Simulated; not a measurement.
# Er2Mn4Si4, PBE +U: a self-consistent calculation at fixed positions

Program: an electronic-structure code (development build), plane waves with its own PAW datasets. The cell is a known structure type with other elements put in, at an estimated volume. It was generated, and needn't be a real material.

## Input

Lengths are in Å, energies in eV and positions fractional. Keys for the starting density, mixing and convergence are left out.

```yaml
crystal:
  lattice:
    - [0.0, 8.00582713, 0.0]
    - [4.00291357, 0.0, 0.0]
    - [2.00145728, 2.00145728, -4.84387981]
  atoms:
    - { symbol: Er, position: [0.0, 0.0, 0.0], spin: 3.0 }
    - { symbol: Er, position: [0.5, 0.0, 0.0], spin: 3.0 }
    - { symbol: Mn, position: [0.375, 0.25, 0.5], spin: 4.5 }
    - { symbol: Mn, position: [0.875, 0.25, 0.5], spin: 4.5 }
    - { symbol: Mn, position: [0.125, 0.75, 0.5], spin: 4.5 }
    - { symbol: Mn, position: [0.625, 0.75, 0.5], spin: 4.5 }
    - { symbol: Si, position: [0.18725, 0.3745, 0.251] }
    - { symbol: Si, position: [0.68725, 0.3745, 0.251] }
    - { symbol: Si, position: [0.31275, 0.6255, 0.749] }
    - { symbol: Si, position: [0.81275, 0.6255, 0.749] }
kpoints:
  mp_grid: { grid: [3, 5, 4], shift: [0.0, 0.0, 0.0] }
magnetization:
  spin_polarized: true
scf:
  occupations: { method: fermi_dirac }
  lower_state_search: full
hamiltonian:
  pseudopotentials: { kind: paw }
  xc: pbe
  hubbard:
    projectors: all-electron-ortho-atomic
    sites:
      - { species: Er, l: f, u: 5.5, j: 0.63 }
      - { species: Mn, l: d, u: 4.55, j: 0.72 }
basis:
  ecutwfc: 420
```

## Result

- Free energy: -42307.8721 eV per cell, -4230.7872 eV per atom (its zero depends on the PAW datasets)
- Energy extrapolated to zero smearing: -42307.8127 eV per cell
- Valence electrons: 120
- k-points at the start of the run: 31 (the crystal's symmetry wasn't imposed)
- Spin: collinear
- Total spin moment of the cell: about 0.0 μB

Electrons near each atom are the smooth valence density's integral over a sphere (radii in Å: Er 1.40, Mn 1.40, Si 1.40). The spheres may overlap, only waves up to 11 Å⁻¹ are summed, and the values aren't ionic charges. The spin moments are the program's own, from other spheres that don't overlap.

| Atom | Electrons | Spin moment, μB |
|---|---|---|
| Er 1 | 19.86 | -3.02 |
| Er 2 | 19.86 | 3.03 |
| Mn 3 | 14.81 | 3.43 |
| Mn 4 | 14.87 | 2.98 |
| Mn 5 | 14.81 | -3.43 |
| Mn 6 | 14.87 | -2.98 |
| Si 7 | 3.92 | 0.00 |
| Si 8 | 3.91 | -0.01 |
| Si 9 | 3.92 | 0.00 |
| Si 10 | 3.91 | 0.01 |

Long-wave Fourier components of the smooth valence density, as its integral over the cell times exp(-iG·r), in electrons:

| h k l | d, Å | Re | Im |
|---|---|---|---|
| 1 0 0 | 7.399 | 0.00 | 0.04 |
| 1 0 1 | 5.027 | 0.00 | -0.05 |
| 0 0 1 | 4.844 | -15.1 | 0.00 |
| 0 1 1 | 3.700 | 27.4 | -0.02 |
| 2 0 1 | 3.700 | 27.4 | 0.00 |
| 0 1 0 | 3.700 | 27.4 | -0.02 |
| 2 0 0 | 3.700 | 27.4 | 0.00 |
| 1 1 1 | 3.521 | -0.01 | 0.07 |
| 1 -1 0 | 3.521 | 0.01 | 0.07 |
| 1 0 -1 | 3.488 | 0.00 | -0.06 |
| 1 -1 -1 | 3.131 | -0.05 | -0.05 |
| 1 1 0 | 3.131 | 0.05 | -0.05 |
| 2 -1 0 | 2.830 | -8.90 | 0.01 |
| 2 1 1 | 2.830 | -8.90 | -0.01 |

This state isn't known to be the ground state. An open f shell has many self-consistent states, and a run often ends in a higher one.
